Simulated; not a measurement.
# Li, PBE: a self-consistent calculation at fixed positions

Program: an electronic-structure code (development build), plane waves with its own PAW datasets. The system is an isolated atom, molecule or cluster in a periodic box.

## Input

Lengths are in Å, energies in eV and positions fractional. Keys for the starting density, mixing and convergence are left out.

```yaml
crystal:
  lattice:
    - [7.854266, 0.0, 0.0]
    - [0.0, 7.734655, 0.0]
    - [0.0, 0.0, 5.33857]
  atoms:
    - { symbol: Li, position: [0.007293, 0.467627, 0.571201] }
kpoints:
  mp_grid: { grid: [1, 1, 1], shift: [0.0, 0.0, 0.0] }
magnetization:
  spin_polarized: false
scf:
  occupations: { method: fermi_dirac }
  lower_state_search: "off"
hamiltonian:
  pseudopotentials: { kind: paw }
  xc: pbe
basis:
  ecutwfc: 420
```

## Result

- Free energy: -203.4239 eV per cell, -203.4239 eV per atom (its zero depends on the PAW datasets)
- Energy extrapolated to zero smearing: -203.3546 eV per cell
- Valence electrons: 3
- k-points at the start of the run: 1
- Spin: not polarised

Electrons near each atom are the smooth valence density's integral over a sphere (radii in Å: Li 1.40). The spheres may overlap, only waves up to 11 Å⁻¹ are summed, and the values aren't ionic charges.

| Atom | Electrons |
|---|---|
| Li 1 | 2.16 |

Long-wave Fourier components of the smooth valence density, as its integral over the cell times exp(-iG·r), in electrons:

| h k l | d, Å | Re | Im |
|---|---|---|---|
| 1 0 0 | 7.854 | 2.51 | -0.12 |
| 0 1 0 | 7.735 | -2.45 | -0.50 |
| 1 1 0 | 5.511 | -2.21 | -0.35 |
| 1 -1 0 | 5.511 | -2.17 | 0.55 |
| 0 0 1 | 5.339 | -1.89 | 0.91 |
| 1 0 1 | 4.415 | -1.75 | 0.94 |
| 1 0 -1 | 4.415 | -1.83 | -0.78 |
| 0 1 1 | 4.394 | 1.93 | -0.48 |
| 0 1 -1 | 4.394 | 1.58 | 1.20 |
| 2 0 0 | 3.927 | 1.97 | -0.18 |
| 0 2 0 | 3.867 | 1.81 | 0.78 |
| 1 1 1 | 3.834 | 1.83 | -0.55 |
| 1 1 -1 | 3.834 | 1.57 | 1.09 |
| 1 -1 1 | 3.834 | 1.46 | -1.22 |

This state isn't known to be the ground state.
